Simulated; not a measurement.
# Zn2Na2P2, a composed functional: a self-consistent calculation at fixed positions

Program: an electronic-structure code (development build), plane waves with its own PAW datasets. The cell is a known structure type with other elements put in, at an estimated volume. It was generated, and needn't be a real material.

## Input

Lengths are in Å, energies in eV and positions fractional. Keys for the starting density, mixing and convergence are left out.

```yaml
crystal:
  lattice:
    - [4.197551, 0.0, 0.0]
    - [0.0, 4.197551, 0.0]
    - [0.0, 0.0, 7.081003]
  atoms:
    - { symbol: Zn, position: [0.75, 0.25, 0.5] }
    - { symbol: Zn, position: [0.25, 0.75, 0.5] }
    - { symbol: Na, position: [0.25, 0.25, 0.153] }
    - { symbol: Na, position: [0.75, 0.75, 0.847] }
    - { symbol: P, position: [0.25, 0.25, 0.721] }
    - { symbol: P, position: [0.75, 0.75, 0.279] }
kpoints:
  mp_grid: { grid: [3, 3, 2], shift: [0, 0, 0] }
magnetization:
  spin_polarized: false
scf:
  occupations: { method: gaussian, width: 0.0268 }
hamiltonian:
  pseudopotentials: { kind: paw }
  xc:
    exchange: hjs_pbesol
    correlation: pbesol
    exx: { coeff: 0.177, omega: 0.191 }
basis:
  ecutwfc: 420
```

## Result

The hybrid ran on the mesh above. Its free energy and density were then corrected to a 4×4×3 mesh, by adding the change that a PBEsol run showed between the two meshes.

- Free energy: -11023.1337 eV per cell, -1837.1889 eV per atom (its zero depends on the PAW datasets)
- Valence electrons: 52
- k-points at the start of the run: 6
- Spin: not polarised

Electrons near each atom are the smooth valence density's integral over a sphere (radii in Å: Zn 1.40, Na 1.40, P 1.39). The spheres may overlap, only waves up to 11 Å⁻¹ are summed, and the values aren't ionic charges.

| Atom | Electrons |
|---|---|
| Zn 1 | 11.16 |
| Zn 2 | 11.16 |
| Na 3 | 8.24 |
| Na 4 | 8.24 |
| P 5 | 4.44 |
| P 6 | 4.44 |

Long-wave Fourier components of the smooth valence density, as its integral over the cell times exp(-iG·r), in electrons:

| h k l | d, Å | Re | Im |
|---|---|---|---|
| 0 0 1 | 7.081 | -14.2 | 0.00 |
| 0 1 1 | 3.611 | -6.62 | 0.00 |
| 0 1 -1 | 3.611 | 6.62 | 0.00 |
| 1 0 1 | 3.611 | -6.62 | 0.00 |
| 1 0 -1 | 3.611 | 6.62 | 0.00 |
| 0 0 2 | 3.541 | 8.69 | 0.00 |
| 1 1 0 | 2.968 | 0.03 | 0.00 |
| 1 -1 0 | 2.968 | -0.03 | 0.00 |
| 1 1 1 | 2.737 | -22.8 | 0.00 |
| 1 1 -1 | 2.737 | -22.8 | 0.00 |
| 1 -1 1 | 2.737 | 22.8 | 0.00 |
| 1 -1 -1 | 2.737 | 22.8 | 0.00 |
| 0 1 2 | 2.706 | -12.9 | 0.00 |
| 0 1 -2 | 2.706 | 12.9 | 0.00 |

This state isn't known to be the ground state.
